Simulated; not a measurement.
# Cu3Zn2Si2S8, a composed functional: a self-consistent calculation at fixed positions

Program: an electronic-structure code (development build), plane waves with its own PAW datasets. The cell is a crystal's, with a point defect. It was generated, and needn't be a real material.

## Input

Lengths are in Å, energies in eV and positions fractional. Keys for the starting density, mixing and convergence are left out.

```yaml
crystal:
  lattice:
    - [7.32038, 0.270468, 0.041573]
    - [0.232745, 6.265249, -0.218801]
    - [0.034318, -0.209889, 6.195907]
  atoms:
    - { symbol: Cu, position: [0.245744, 0.119112, 0.324477] }
    - { symbol: Cu, position: [0.754024, 0.195136, 0.319596] }
    - { symbol: Cu, position: [0.76359, 0.841299, 0.885507] }
    - { symbol: Zn, position: [0.001241, 0.32217, 0.861882] }
    - { symbol: Zn, position: [0.486206, 0.670778, 0.375157] }
    - { symbol: Si, position: [0.998531, 0.662323, 0.36448] }
    - { symbol: Si, position: [0.522331, 0.336317, 0.871857] }
    - { symbol: S, position: [0.028357, 0.378617, 0.453869] }
    - { symbol: S, position: [0.501723, 0.665833, 0.97583] }
    - { symbol: S, position: [0.991173, 0.692636, 0.993498] }
    - { symbol: S, position: [0.505143, 0.368162, 0.501015] }
    - { symbol: S, position: [0.270685, 0.148975, 0.956221] }
    - { symbol: S, position: [0.272479, 0.815502, 0.465734] }
    - { symbol: S, position: [0.747955, 0.150496, 0.97797] }
    - { symbol: S, position: [0.783723, 0.823515, 0.499524] }
kpoints:
  mp_grid: { grid: [3, 3, 3], shift: [0.0, 0.0, 0.0] }
magnetization:
  spin_polarized: false
scf:
  occupations: { method: fermi_dirac }
  lower_state_search: "off"
hamiltonian:
  pseudopotentials: { kind: paw }
  xc: { exchange: { b88: 0.89, rpbe: 0.11 }, correlation: pbe }
total_charge: -1
basis:
  ecutwfc: 420
```

## Result

- Free energy: -35072.7795 eV per cell, -2338.1853 eV per atom (its zero depends on the PAW datasets)
- Energy extrapolated to zero smearing: -35072.7793 eV per cell
- Valence electrons: 138
- k-points at the start of the run: 14
- Spin: not polarised

Electrons near each atom are the smooth valence density's integral over a sphere (radii in Å: Cu 1.40, Zn 1.40, Si 1.40, S 1.32). The spheres may overlap, only waves up to 11 Å⁻¹ are summed, and the values aren't ionic charges.

| Atom | Electrons |
|---|---|
| Cu 1 | 18.78 |
| Cu 2 | 18.69 |
| Cu 3 | 19.45 |
| Zn 4 | 11.34 |
| Zn 5 | 12.27 |
| Si 6 | 4.41 |
| Si 7 | 3.80 |
| S 8 | 5.74 |
| S 9 | 5.49 |
| S 10 | 5.65 |
| S 11 | 5.58 |
| S 12 | 5.41 |
| S 13 | 5.99 |
| S 14 | 6.00 |
| S 15 | 5.65 |

Long-wave Fourier components of the smooth valence density, as its integral over the cell times exp(-iG·r), in electrons:

| h k l | d, Å | Re | Im |
|---|---|---|---|
| 1 0 0 | 7.305 | 2.06 | 16.8 |
| 0 1 0 | 6.241 | 14.4 | -11.0 |
| 0 0 1 | 6.184 | -2.65 | -19.1 |
| 1 1 0 | 4.930 | -7.38 | -9.06 |
| 1 0 1 | 4.755 | -1.42 | 24.7 |
| 1 0 -1 | 4.685 | 22.8 | 4.91 |
| 1 -1 0 | 4.579 | 11.0 | 15.3 |
| 0 1 -1 | 4.554 | 20.1 | 16.0 |
| 0 1 1 | 4.248 | -14.5 | -1.43 |
| 1 1 -1 | 3.942 | -3.86 | 28.4 |
| 1 -1 1 | 3.791 | -1.96 | 16.9 |
| 1 1 1 | 3.774 | -27.8 | -7.69 |
| 2 0 0 | 3.652 | -25.5 | 5.85 |
| 1 -1 -1 | 3.578 | 16.7 | -2.92 |

This state isn't known to be the ground state.
